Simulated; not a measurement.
# C3Al6N2, r2SCAN: a self-consistent calculation at fixed positions

Program: an electronic-structure code (development build), plane waves with its own PAW datasets. The cell is strained, with displaced atoms. It was generated, and needn't be a real material.

## Input

Lengths are in Å, energies in eV and positions fractional. Keys for the starting density, mixing and convergence are left out.

```yaml
crystal:
  lattice:
    - [1.690084, 2.878904, 0.052143]
    - [-1.734236, 2.904395, 0.075316]
    - [-0.080483, -1.62545, 13.332931]
  atoms:
    - { symbol: C, position: [0.014271, 0.021861, 0.005631] }
    - { symbol: Al, position: [0.792023, 0.817854, 0.415314] }
    - { symbol: Al, position: [0.169858, 0.218193, 0.577161] }
    - { symbol: Al, position: [0.681768, 0.671566, 0.066967] }
    - { symbol: Al, position: [0.35276, 0.257312, 0.931501] }
    - { symbol: C, position: [0.131889, 0.140811, 0.401959] }
    - { symbol: C, position: [0.879155, 0.851296, 0.600328] }
    - { symbol: Al, position: [0.115871, 0.066354, 0.253627] }
    - { symbol: Al, position: [0.943301, 0.88224, 0.747129] }
    - { symbol: "N", position: [0.7257, 0.766582, 0.215674] }
    - { symbol: "N", position: [0.238454, 0.25437, 0.780909] }
kpoints:
  mp_grid: { grid: [6, 6, 2], shift: [0.0, 0.0, 0.5] }
magnetization:
  spin_polarized: false
scf:
  occupations: { method: fermi_dirac }
  lower_state_search: "off"
hamiltonian:
  pseudopotentials: { kind: paw }
  xc: r2scan
basis:
  ecutwfc: 500
```

## Result

- Free energy: -4772.0027 eV per cell, -433.8184 eV per atom (its zero depends on the PAW datasets)
- Energy extrapolated to zero smearing: -4771.9826 eV per cell
- Valence electrons: 40
- k-points at the start of the run: 36
- Spin: not polarised

Electrons near each atom are the smooth valence density's integral over a sphere (radii in Å: C 1.06, Al 1.40, N 1.02). The spheres may overlap, only waves up to 11 Å⁻¹ are summed, and the values aren't ionic charges.

| Atom | Electrons |
|---|---|
| C 1 | 3.93 |
| Al 2 | 2.84 |
| Al 3 | 2.81 |
| Al 4 | 2.66 |
| Al 5 | 2.56 |
| C 6 | 4.10 |
| C 7 | 4.06 |
| Al 8 | 2.80 |
| Al 9 | 2.83 |
| N 10 | 5.00 |
| N 11 | 4.98 |

Long-wave Fourier components of the smooth valence density, as the integral over the cell of the density times exp(-iG·r), in electrons:

| h k l | d, Å | Re | Im |
|---|---|---|---|
| 0 0 1 | 13.365 | -0.50 | -0.16 |
| 0 0 2 | 6.682 | -1.75 | -0.34 |
| 0 0 3 | 4.455 | 1.22 | -0.56 |
| 0 0 4 | 3.341 | 3.77 | -0.09 |
| 0 1 0 | 2.964 | 6.68 | -0.27 |
| 1 0 0 | 2.921 | 6.27 | -0.41 |
| 0 1 -1 | 2.918 | -5.15 | 0.32 |
| 1 0 -1 | 2.892 | -5.99 | -0.88 |
| 1 1 0 | 2.878 | -5.96 | -0.99 |
| 1 1 -1 | 2.873 | 5.02 | -0.62 |
| 0 1 1 | 2.870 | 4.21 | -1.00 |
| 1 0 1 | 2.818 | 3.65 | 0.89 |
| 1 1 1 | 2.758 | -1.96 | -0.70 |
| 0 1 -2 | 2.750 | -3.72 | -0.33 |

This state isn't known to be the ground state.
